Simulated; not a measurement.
# Ni4Na4F11, r2SCAN +U: a self-consistent calculation at fixed positions

Program: an electronic-structure code (development build), plane waves with its own PAW datasets. The cell is a crystal's, with a point defect. It was generated, and needn't be a real material. It carries a charge of -1 e.

## Input

Lengths are in Å, energies in eV and positions fractional. Keys for the starting density, mixing and convergence are left out.

```yaml
crystal:
  lattice:
    - [5.978329, -0.032201, 0.021863]
    - [1.521298, -5.016528, -0.002684]
    - [2.962484, -0.028088, -7.366294]
  atoms:
    - { symbol: Ni, position: [0.021882, 0.01399, 0.000606] }
    - { symbol: Ni, position: [0.486984, 0.030488, 0.997578] }
    - { symbol: Ni, position: [0.261348, 0.971411, 0.461163] }
    - { symbol: Ni, position: [0.760299, 0.020615, 0.477786] }
    - { symbol: Na, position: [0.239156, 0.492889, 0.76806] }
    - { symbol: Na, position: [0.746455, 0.509165, 0.747023] }
    - { symbol: Na, position: [0.24975, 0.498126, 0.266193] }
    - { symbol: Na, position: [0.720642, 0.502925, 0.260878] }
    - { symbol: F, position: [0.059134, 0.150264, 0.763389] }
    - { symbol: F, position: [0.597567, 0.103714, 0.775552] }
    - { symbol: F, position: [0.404769, 0.821101, 0.262954] }
    - { symbol: F, position: [0.938056, 0.847027, 0.234384] }
    - { symbol: F, position: [0.345191, 0.737677, 0.923675] }
    - { symbol: F, position: [0.853057, 0.74602, 0.947786] }
    - { symbol: F, position: [0.493475, 0.243885, 0.428781] }
    - { symbol: F, position: [0.92301, 0.255356, 0.46076] }
    - { symbol: F, position: [0.152426, 0.271126, 0.026832] }
    - { symbol: F, position: [0.667867, 0.254435, 0.061887] }
    - { symbol: F, position: [0.039832, 0.727315, 0.548576] }
kpoints:
  mp_grid: { grid: [4, 4, 3], shift: [0.0, 0.5, 0.5] }
magnetization:
  spin_polarized: false
scf:
  occupations: { method: fermi_dirac }
  lower_state_search: "off"
hamiltonian:
  pseudopotentials: { kind: paw }
  xc: r2scan
  hubbard:
    projectors: all-electron-ortho-atomic
    sites: [{ species: Ni, l: d, u_eff: 2.97 }]
total_charge: -1
basis:
  ecutwfc: 500
```

## Result

- Free energy: -38235.9102 eV per cell, -2012.4163 eV per atom (its zero depends on the PAW datasets)
- Energy extrapolated to zero smearing: -38235.7664 eV per cell
- Valence electrons: 186
- k-points at the start of the run: 24
- Spin: not polarised

Electrons near each atom are the smooth valence density's integral over a sphere (radii in Å: Ni 1.38, Na 1.40, F 0.96). The spheres may overlap, only waves up to 11 Å⁻¹ are summed, and the values aren't ionic charges.

| Atom | Electrons |
|---|---|
| Ni 1 | 18.33 |
| Ni 2 | 18.25 |
| Ni 3 | 18.30 |
| Ni 4 | 18.34 |
| Na 5 | 8.43 |
| Na 6 | 8.34 |
| Na 7 | 8.44 |
| Na 8 | 8.50 |
| F 9 | 6.75 |
| F 10 | 6.83 |
| F 11 | 6.90 |
| F 12 | 6.77 |
| F 13 | 6.78 |
| F 14 | 6.75 |
| F 15 | 6.79 |
| F 16 | 6.84 |
| F 17 | 6.83 |
| F 18 | 6.77 |
| F 19 | 6.75 |

Eigenvalues of the Hubbard occupation matrices (for one spin):

- Ni 1 3d: 0.25 0.98 0.99 1.00 1.00
- Ni 2 3d: 0.31 0.99 0.99 0.99 1.00
- Ni 3 3d: 0.48 0.94 0.98 0.99 1.00
- Ni 4 3d: 0.45 0.92 0.99 0.99 1.00

Long-wave Fourier components of the smooth valence density, as the integral over the cell of the density times exp(-iG·r), in electrons:

| h k l | d, Å | Re | Im |
|---|---|---|---|
| 0 0 1 | 7.377 | 8.11 | -7.19 |
| 1 0 0 | 5.341 | 6.52 | -2.05 |
| 1 0 1 | 5.312 | -4.88 | 0.64 |
| 0 1 0 | 5.008 | 44.9 | -7.92 |
| 1 1 0 | 4.289 | 9.58 | 5.40 |
| 1 1 1 | 4.281 | -9.27 | -11.6 |
| 0 1 1 | 4.150 | 6.86 | -4.21 |
| 0 1 -1 | 4.137 | -3.95 | 2.94 |
| 1 0 -1 | 3.741 | -2.46 | -9.11 |
| 1 0 2 | 3.712 | 13.9 | -9.62 |
| 0 0 2 | 3.688 | 37.1 | 24.4 |
| 1 1 -1 | 3.316 | -6.64 | 1.47 |
| 1 1 2 | 3.306 | 6.41 | 4.31 |
| 1 -1 0 | 3.236 | -9.00 | -6.26 |

This state isn't known to be the ground state. Spin polarisation was switched off, and a magnetic state may lie much lower.
